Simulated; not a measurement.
# Te4Cd6K2, a composed functional: a self-consistent calculation at fixed positions

Program: an electronic-structure code (development build), plane waves with its own PAW datasets. The cell is a known structure type with other elements put in, at an estimated volume. It was generated, and needn't be a real material.

## Input

Lengths are in Å, energies in eV and positions fractional. Keys for the starting density, mixing and convergence are left out.

```yaml
crystal:
  lattice:
    - [0.0, 4.678619, 0.0]
    - [8.963358, -2.339309, 0.0]
    - [3.513693, 0.0, -8.758235]
  atoms:
    - { symbol: Te, position: [0.5213, 0.0426, 0.7577] }
    - { symbol: Te, position: [0.4787, 0.9574, 0.2423] }
    - { symbol: Cd, position: [0.5843, 0.1686, 0.3976] }
    - { symbol: Cd, position: [0.4157, 0.8314, 0.6024] }
    - { symbol: Te, position: [0.7983, 0.5966, 0.6939] }
    - { symbol: Te, position: [0.2017, 0.4034, 0.3061] }
    - { symbol: K, position: [0.1336, 0.2672, 0.9554] }
    - { symbol: K, position: [0.8664, 0.7328, 0.0446] }
    - { symbol: Cd, position: [0.9304, 0.8608, 0.4136] }
    - { symbol: Cd, position: [0.0696, 0.1392, 0.5864] }
    - { symbol: Cd, position: [0.6959, 0.3918, 0.5289] }
    - { symbol: Cd, position: [0.3041, 0.6082, 0.4711] }
kpoints:
  mp_grid: { grid: [4, 2, 2], shift: [0.5, 0.5, 0.0] }
magnetization:
  spin_polarized: false
scf:
  occupations: { method: fermi_dirac }
  lower_state_search: "off"
hamiltonian:
  pseudopotentials: { kind: paw }
  xc: { exchange: r2scan, correlation: pbe }
basis:
  ecutwfc: 500
```

## Result

- Free energy: -80670.0615 eV per cell, -6722.5051 eV per atom (its zero depends on the PAW datasets)
- Energy extrapolated to zero smearing: -80669.9584 eV per cell
- Valence electrons: 202
- k-points at the start of the run: 8
- Spin: not polarised

Electrons near each atom are the smooth valence density's integral over a sphere (radii in Å: Te 1.40, Cd 1.40, K 1.40). The spheres may overlap, only waves up to 11 Å⁻¹ are summed, and the values aren't ionic charges.

| Atom | Electrons |
|---|---|
| Te 1 | 14.20 |
| Te 2 | 14.20 |
| Cd 3 | 18.84 |
| Cd 4 | 18.84 |
| Te 5 | 14.18 |
| Te 6 | 14.18 |
| K 7 | 7.80 |
| K 8 | 7.80 |
| Cd 9 | 18.80 |
| Cd 10 | 18.80 |
| Cd 11 | 18.82 |
| Cd 12 | 18.82 |

Long-wave Fourier components of the smooth valence density, as its integral over the cell times exp(-iG·r), in electrons:

| h k l | d, Å | Re | Im |
|---|---|---|---|
| 0 0 1 | 8.758 | -93.1 | 0.00 |
| 0 1 0 | 8.319 | 15.8 | 0.00 |
| 0 1 1 | 7.610 | -2.66 | 0.00 |
| 0 1 -1 | 5.150 | 4.98 | 0.00 |
| 0 1 2 | 4.655 | -4.18 | 0.00 |
| 1 0 0 | 4.504 | -17.9 | 0.00 |
| 1 -1 0 | 4.504 | -18.0 | 0.00 |
| 0 2 1 | 4.455 | 25.1 | 0.00 |
| 0 0 2 | 4.379 | 23.0 | 0.00 |
| 1 0 1 | 4.180 | 1.60 | 0.00 |
| 1 -1 -1 | 4.180 | 1.61 | 0.00 |
| 0 2 0 | 4.159 | 0.93 | 0.00 |
| 1 0 -1 | 3.851 | 21.7 | 0.00 |
| 1 -1 1 | 3.851 | 21.7 | 0.00 |

This state isn't known to be the ground state.
